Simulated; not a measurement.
# Sr2F2Zn2P2, PBE: a self-consistent calculation at fixed positions

Program: an electronic-structure code (development build), plane waves with its own PAW datasets. The cell is strained, with displaced atoms. It was generated, and needn't be a real material.

## Input

Lengths are in Å, energies in eV and positions fractional. Keys for the starting density, mixing and convergence are left out.

```yaml
crystal:
  lattice:
    - [4.000566, -0.019878, 0.020993]
    - [-0.019878, 3.986102, -0.01491]
    - [0.046924, -0.033327, 8.858507]
  atoms:
    - { symbol: Sr, position: [0.274391, 0.146762, 0.329104] }
    - { symbol: Sr, position: [0.693853, 0.745672, 0.637356] }
    - { symbol: F, position: [0.205013, 0.729641, 0.505637] }
    - { symbol: F, position: [0.767241, 0.274387, 0.509233] }
    - { symbol: Zn, position: [0.274894, 0.678866, 0.009024] }
    - { symbol: Zn, position: [0.745698, 0.160592, 0.986146] }
    - { symbol: P, position: [0.799221, 0.734647, 0.200646] }
    - { symbol: P, position: [0.22872, 0.310921, 0.834675] }
kpoints:
  mp_grid: { grid: [5, 5, 2], shift: [0.0, 0.0, 0.5] }
magnetization:
  spin_polarized: false
scf:
  occupations: { method: gaussian, width: 0.0792 }
  lower_state_search: "off"
hamiltonian:
  pseudopotentials: { kind: paw }
  xc: pbe
basis:
  ecutwfc: 420
```

## Result

- Free energy: -16862.5745 eV per cell, -2107.8218 eV per atom (its zero depends on the PAW datasets)
- Energy extrapolated to zero smearing: -16862.5745 eV per cell
- Valence electrons: 68
- k-points at the start of the run: 25
- Spin: not polarised

Electrons near each atom are the smooth valence density's integral over a sphere (radii in Å: Sr 1.40, F 0.96, Zn 1.40, P 1.39). The spheres may overlap, only waves up to 11 Å⁻¹ are summed, and the values aren't ionic charges.

| Atom | Electrons |
|---|---|
| Sr 1 | 8.15 |
| Sr 2 | 8.20 |
| F 3 | 6.76 |
| F 4 | 6.75 |
| Zn 5 | 11.45 |
| Zn 6 | 11.24 |
| P 7 | 4.52 |
| P 8 | 4.69 |

Long-wave Fourier components of the smooth valence density, as its integral over the cell times exp(-iG·r), in electrons:

| h k l | d, Å | Re | Im |
|---|---|---|---|
| 0 0 1 | 8.858 | 2.70 | -0.51 |
| 0 0 2 | 4.429 | 23.4 | -0.66 |
| 1 0 0 | 4.000 | -1.16 | -0.08 |
| 0 1 0 | 3.986 | 1.42 | 1.99 |
| 1 0 1 | 3.660 | -7.75 | -2.55 |
| 0 1 -1 | 3.645 | 2.95 | 1.75 |
| 1 0 -1 | 3.631 | 3.93 | -0.42 |
| 0 1 1 | 3.625 | -1.98 | -4.66 |
| 1 0 2 | 2.984 | 9.31 | 2.27 |
| 0 1 -2 | 2.974 | -13.8 | -2.11 |
| 1 0 -2 | 2.953 | -7.72 | 0.66 |
| 0 0 3 | 2.953 | 10.7 | 6.25 |
| 0 1 2 | 2.952 | 10.0 | 4.48 |
| 1 -1 0 | 2.838 | -14.4 | 6.21 |

This state isn't known to be the ground state.
